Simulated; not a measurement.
# O6CoReSr2, PBE: a self-consistent calculation at fixed positions

Program: an electronic-structure code (development build), plane waves with its own PAW datasets. The cell is strained, with displaced atoms. It was generated, and needn't be a real material.

## Input

Lengths are in Å, energies in eV and positions fractional. Keys for the starting density, mixing and convergence are left out.

```yaml
crystal:
  lattice:
    - [0.02175, 5.575808, 0.021608]
    - [5.350939, 0.02175, 0.001141]
    - [2.685529, 2.783336, -3.956072]
  atoms:
    - { symbol: O, position: [0.23965, 0.283907, 0.983311] }
    - { symbol: O, position: [0.285294, 0.766138, 0.007299] }
    - { symbol: O, position: [0.74895, 0.692628, 0.016697] }
    - { symbol: O, position: [0.690873, 0.219265, 0.983503] }
    - { symbol: Co, position: [0.001206, 0.990669, 0.027045] }
    - { symbol: Re, position: [0.499269, 0.507111, 0.001959] }
    - { symbol: Sr, position: [0.757837, 0.248689, 0.486667] }
    - { symbol: Sr, position: [0.211414, 0.744147, 0.519911] }
    - { symbol: O, position: [0.262536, 0.257456, 0.481473] }
    - { symbol: O, position: [0.732474, 0.728772, 0.548805] }
kpoints:
  mp_grid: { grid: [4, 4, 5], shift: [0.5, 0.5, 0.0] }
magnetization:
  spin_polarized: true
  magnetic_field: 12.51
scf:
  occupations: { method: cold, width: 0.0136 }
hamiltonian:
  pseudopotentials: { kind: paw }
  xc: pbe
basis:
  ecutwfc: 420
```

## Result

- Free energy: -26492.1083 eV per cell, -2649.2108 eV per atom (its zero depends on the PAW datasets)
- Energy extrapolated to zero smearing: -26492.1083 eV per cell
- Valence electrons: 88
- k-points at the start of the run: 40
- Spin: collinear
- Total spin moment of the cell: about 2.0 μB

Electrons near each atom are the smooth valence density's integral over a sphere (radii in Å: O 0.95, Co 1.39, Re 1.40, Sr 1.40). The spheres may overlap, only waves up to 11 Å⁻¹ are summed, and the values aren't ionic charges. The spin moments are the program's own, from other spheres that don't overlap.

| Atom | Electrons | Spin moment, μB |
|---|---|---|
| O 1 | 5.77 | 0.06 |
| O 2 | 5.83 | 0.04 |
| O 3 | 5.86 | 0.01 |
| O 4 | 5.77 | 0.01 |
| Co 5 | 16.87 | 2.04 |
| Re 6 | 15.54 | -0.14 |
| Sr 7 | 8.10 | -0.01 |
| Sr 8 | 8.09 | -0.01 |
| O 9 | 5.75 | 0.02 |
| O 10 | 5.85 | 0.03 |

Long-wave Fourier components of the smooth valence density, as its integral over the cell times exp(-iG·r), in electrons:

| h k l | d, Å | Re | Im |
|---|---|---|---|
| 1 0 0 | 4.579 | 1.75 | -0.26 |
| 1 0 1 | 4.545 | -0.87 | -2.77 |
| 0 1 0 | 4.437 | 1.08 | 1.01 |
| 0 1 1 | 4.436 | 1.55 | -0.95 |
| 0 0 1 | 3.967 | 22.3 | -1.00 |
| 1 1 1 | 3.876 | 20.7 | -3.50 |
| 1 -1 0 | 3.845 | 21.7 | -2.25 |
| 2 0 1 | 2.788 | 21.0 | -3.20 |
| 1 1 0 | 2.780 | 18.7 | 0.85 |
| 1 -1 -1 | 2.768 | 18.8 | 1.61 |
| 1 1 2 | 2.765 | 17.4 | -1.83 |
| 1 -1 1 | 2.754 | 18.4 | -1.84 |
| 0 2 1 | 2.675 | 20.0 | -3.26 |
| 1 0 -1 | 2.397 | 3.16 | 1.67 |

This state isn't known to be the ground state.
